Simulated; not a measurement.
# Cl16Pd8, a composed functional +U: a self-consistent calculation at fixed positions

Program: an electronic-structure code (development build), plane waves with its own PAW datasets. The cell is a crystal's, with a point defect. It was generated, and needn't be a real material.

## Input

Lengths are in Å, energies in eV and positions fractional. Keys for the starting density, mixing and convergence are left out.

```yaml
crystal:
  lattice:
    - [8.076897, -0.029594, 0.069163]
    - [-0.025943, 6.869696, 0.196515]
    - [0.099841, 0.323602, 11.036251]
  atoms:
    - { symbol: Cl, position: [0.984602, 0.261031, 0.008842], spin: 0.0 }
    - { symbol: Pd, position: [0.997543, 0.752806, 0.004268], spin: 1.0 }
    - { symbol: Pd, position: [0.51203, 0.248685, 0.003895], spin: -1.0 }
    - { symbol: Pd, position: [0.49566, 0.76289, 0.000435], spin: 1.0 }
    - { symbol: Pd, position: [0.252497, 0.008134, 0.505216], spin: -1.0 }
    - { symbol: Pd, position: [0.25162, 0.489368, 0.503159], spin: 1.0 }
    - { symbol: Pd, position: [0.757694, 0.997195, 0.493913], spin: -1.0 }
    - { symbol: Pd, position: [0.754946, 0.505558, 0.50583], spin: 1.0 }
    - { symbol: Cl, position: [0.092154, 0.992628, 0.128062], spin: 0.0 }
    - { symbol: Cl, position: [0.07604, 0.505734, 0.130973], spin: 0.0 }
    - { symbol: Cl, position: [0.597323, 0.000752, 0.136605], spin: 0.0 }
    - { symbol: Cl, position: [0.58587, 0.507798, 0.128463], spin: 0.0 }
    - { symbol: Cl, position: [0.168028, 0.258533, 0.625069], spin: 0.0 }
    - { symbol: Cl, position: [0.16479, 0.738384, 0.635394], spin: 0.0 }
    - { symbol: Cl, position: [0.662651, 0.243216, 0.630661], spin: 0.0 }
    - { symbol: Cl, position: [0.676755, 0.751816, 0.622876], spin: 0.0 }
    - { symbol: Cl, position: [0.32937, 0.257031, 0.357393], spin: 0.0 }
    - { symbol: Cl, position: [0.340489, 0.737807, 0.370504], spin: 0.0 }
    - { symbol: Cl, position: [0.831542, 0.24761, 0.372322], spin: 0.0 }
    - { symbol: Cl, position: [0.840717, 0.759018, 0.378199], spin: 0.0 }
    - { symbol: Cl, position: [0.398497, 0.999512, 0.863619], spin: 0.0 }
    - { symbol: Pd, position: [0.409022, 0.517934, 0.864636], spin: -1.0 }
    - { symbol: Cl, position: [0.901397, 0.98772, 0.875767], spin: 0.0 }
    - { symbol: Cl, position: [0.90558, 0.502226, 0.87104], spin: 0.0 }
kpoints:
  mp_grid: { grid: [3, 3, 2], shift: [0.5, 0.0, 0.0] }
magnetization:
  spin_polarized: true
scf:
  occupations: { method: fermi_dirac }
hamiltonian:
  pseudopotentials: { kind: paw }
  xc: { exchange: r2scan, correlation: pbesol }
  hubbard:
    projectors: all-electron-ortho-atomic
    sites: [{ species: Pd, l: d, u_eff: 3.74 }]
basis:
  ecutwfc: 500
```

## Result

- Free energy: -73335.1281 eV per cell, -3055.6303 eV per atom (its zero depends on the PAW datasets)
- Energy extrapolated to zero smearing: -73335.1010 eV per cell
- Valence electrons: 256
- k-points at the start of the run: 10
- Spin: collinear

Electrons near each atom are the smooth valence density's integral over a sphere (radii in Å: Cl 1.28, Pd 1.40). The spheres may overlap, only waves up to 11 Å⁻¹ are summed, and the values aren't ionic charges. The spin moments are the program's own, from other spheres that don't overlap.

| Atom | Electrons | Spin moment, μB |
|---|---|---|
| Cl 1 | 6.08 | -0.33 |
| Pd 2 | 17.39 | -0.04 |
| Pd 3 | 17.21 | -0.38 |
| Pd 4 | 17.34 | -0.24 |
| Pd 5 | 17.15 | 0.00 |
| Pd 6 | 17.47 | 0.00 |
| Pd 7 | 17.53 | 0.00 |
| Pd 8 | 17.35 | 0.00 |
| Cl 9 | 6.15 | 0.00 |
| Cl 10 | 6.25 | -0.22 |
| Cl 11 | 6.26 | -0.08 |
| Cl 12 | 6.25 | 0.04 |
| Cl 13 | 6.41 | 0.00 |
| Cl 14 | 6.22 | 0.00 |
| Cl 15 | 6.24 | 0.00 |
| Cl 16 | 6.35 | 0.00 |
| Cl 17 | 6.21 | 0.00 |
| Cl 18 | 6.23 | 0.00 |
| Cl 19 | 6.31 | 0.00 |
| Cl 20 | 6.34 | 0.00 |
| Cl 21 | 6.24 | 0.00 |
| Pd 22 | 17.14 | -0.01 |
| Cl 23 | 6.24 | -0.14 |
| Cl 24 | 6.13 | -0.02 |

Long-wave Fourier components of the smooth valence density, as its integral over the cell times exp(-iG·r), in electrons:

| h k l | d, Å | Re | Im |
|---|---|---|---|
| 0 0 1 | 11.021 | -3.95 | 7.38 |
| 1 0 0 | 8.076 | -18.0 | -3.36 |
| 0 1 0 | 6.861 | -9.40 | 12.4 |
| 1 0 1 | 6.571 | -11.3 | -8.95 |
| 1 0 -1 | 6.459 | -22.0 | 4.51 |
| 0 1 1 | 5.982 | -6.75 | 4.20 |
| 0 1 -1 | 5.679 | -2.85 | 21.2 |
| 0 0 2 | 5.511 | 107 | 5.92 |
| 1 -1 0 | 5.250 | 7.31 | -2.92 |
| 1 1 0 | 5.208 | 6.75 | 16.3 |
| 1 1 1 | 4.813 | 7.84 | 17.3 |
| 1 -1 -1 | 4.801 | 1.94 | -12.1 |
| 1 -1 1 | 4.681 | -4.15 | -2.25 |
| 1 1 -1 | 4.611 | 10.6 | 4.89 |

This state isn't known to be the ground state.
